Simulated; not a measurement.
# La4In2, a composed functional: a self-consistent calculation at fixed positions

Program: an electronic-structure code (development build), plane waves with its own PAW datasets. The cell is a known structure type with other elements put in, at an estimated volume. It was generated, and needn't be a real material.

## Input

Lengths are in Å, energies in eV and positions fractional. Keys for the starting density, mixing and convergence are left out.

```yaml
crystal:
  lattice:
    - [5.583184, 0.0, 0.0]
    - [-2.791592, 4.835183, 0.0]
    - [0.0, 0.0, 7.059556]
  atoms:
    - { symbol: La, position: [0.3333, 0.6667, 0.75] }
    - { symbol: La, position: [0.6666, 0.3333, 0.25] }
    - { symbol: In, position: [0.3333, 0.6667, 0.25] }
    - { symbol: In, position: [0.6666, 0.3333, 0.75] }
    - { symbol: La, position: [0.0, 0.0, 0.0] }
    - { symbol: La, position: [0.0, 0.0, 0.5] }
kpoints:
  mp_grid: { grid: [4, 4, 3], shift: [0.0, 0.0, 0.0] }
magnetization:
  spin_polarized: false
scf:
  occupations: { method: fermi_dirac }
  lower_state_search: "off"
hamiltonian:
  pseudopotentials: { kind: paw }
  xc: { exchange: slater, correlation: none }
basis:
  ecutwfc: 420
```

## Result

- Free energy: -34365.6553 eV per cell, -5727.6092 eV per atom (its zero depends on the PAW datasets)
- Energy extrapolated to zero smearing: -34365.5283 eV per cell
- Valence electrons: 70
- k-points at the start of the run: 14
- Spin: not polarised

Electrons near each atom are the smooth valence density's integral over a sphere (radii in Å: La 1.40, In 1.40). The spheres may overlap, only waves up to 11 Å⁻¹ are summed, and the values aren't ionic charges.

| Atom | Electrons |
|---|---|
| La 1 | 8.23 |
| La 2 | 8.23 |
| In 3 | 11.55 |
| In 4 | 11.55 |
| La 5 | 8.21 |
| La 6 | 8.21 |

Long-wave Fourier components of the smooth valence density, as its integral over the cell times exp(-iG·r), in electrons:

| h k l | d, Å | Re | Im |
|---|---|---|---|
| 0 1 0 | 4.835 | -3.27 | 0.00 |
| 1 0 0 | 4.835 | -3.28 | -0.01 |
| 1 -1 0 | 4.835 | -3.28 | -0.01 |
| 0 1 1 | 3.989 | 6.05 | 0.00 |
| 0 1 -1 | 3.989 | -6.05 | 0.00 |
| 1 0 1 | 3.989 | -6.04 | 0.00 |
| 1 0 -1 | 3.989 | 6.04 | 0.00 |
| 1 -1 1 | 3.989 | 6.04 | 0.00 |
| 1 -1 -1 | 3.989 | -6.04 | 0.00 |
| 0 0 2 | 3.530 | -17.3 | 0.00 |
| 0 1 2 | 2.851 | 17.8 | 0.00 |
| 0 1 -2 | 2.851 | 17.8 | 0.00 |
| 1 0 2 | 2.851 | 17.8 | 0.00 |
| 1 0 -2 | 2.851 | 17.8 | 0.00 |

This state isn't known to be the ground state.
